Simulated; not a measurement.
# ScInAg2, a composed functional: a self-consistent calculation at fixed positions

Program: an electronic-structure code (development build), plane waves with its own PAW datasets. The cell is strained, with displaced atoms. It was generated, and needn't be a real material.

## Input

Lengths are in Å, energies in eV and positions fractional. Keys for the starting density, mixing and convergence are left out.

```yaml
crystal:
  lattice:
    - [0.040549, 3.391971, 3.465394]
    - [3.417348, 0.0147, 3.491243]
    - [3.468473, 3.468944, -0.036425]
  atoms:
    - { symbol: Sc, position: [0.485093, 0.472975, 0.492514] }
    - { symbol: In, position: [0.984052, 0.986916, 0.117257] }
    - { symbol: Ag, position: [0.267864, 0.188284, 0.2544] }
    - { symbol: Ag, position: [0.755558, 0.692028, 0.846001] }
kpoints:
  mp_grid: { grid: [5, 5, 5], shift: [0.0, 0.0, 0.0] }
magnetization:
  spin_polarized: false
scf:
  occupations: { method: fermi_dirac, width: 0.1135 }
  lower_state_search: "off"
hamiltonian:
  pseudopotentials: { kind: paw }
  xc: { exchange: r2scan, correlation: pbe }
basis:
  ecutwfc: 500
```

## Result

- Free energy: -22959.4093 eV per cell, -5739.8523 eV per atom (its zero depends on the PAW datasets)
- Energy extrapolated to zero smearing: -22959.3748 eV per cell
- Valence electrons: 62
- k-points at the start of the run: 63
- Spin: not polarised

Electrons near each atom are the smooth valence density's integral over a sphere (radii in Å: Sc 1.40, In 1.40, Ag 1.40). The spheres may overlap, only waves up to 11 Å⁻¹ are summed, and the values aren't ionic charges.

| Atom | Electrons |
|---|---|
| Sc 1 | 9.45 |
| In 2 | 11.58 |
| Ag 3 | 18.20 |
| Ag 4 | 18.15 |

Long-wave Fourier components of the smooth valence density, as the integral over the cell of the density times exp(-iG·r), in electrons:

| h k l | d, Å | Re | Im |
|---|---|---|---|
| 0 0 1 | 4.044 | 7.34 | -9.38 |
| 1 1 1 | 3.988 | -7.06 | -7.21 |
| 0 1 0 | 3.963 | 2.05 | -0.38 |
| 1 0 0 | 3.924 | 0.49 | 0.29 |
| 1 1 0 | 3.496 | -11.4 | -4.94 |
| 1 0 1 | 3.422 | -11.1 | 6.18 |
| 0 1 1 | 3.422 | -12.9 | -5.20 |
| 0 1 -1 | 2.468 | 25.1 | 18.3 |
| 1 1 2 | 2.453 | 23.6 | -9.90 |
| 1 0 -1 | 2.449 | 28.7 | 9.59 |
| 1 2 1 | 2.442 | 29.0 | 6.85 |
| 2 1 1 | 2.424 | 30.5 | -2.39 |
| 1 -1 0 | 2.388 | 29.5 | -9.24 |
| 1 1 -1 | 2.117 | -5.71 | -0.08 |

This state isn't known to be the ground state.
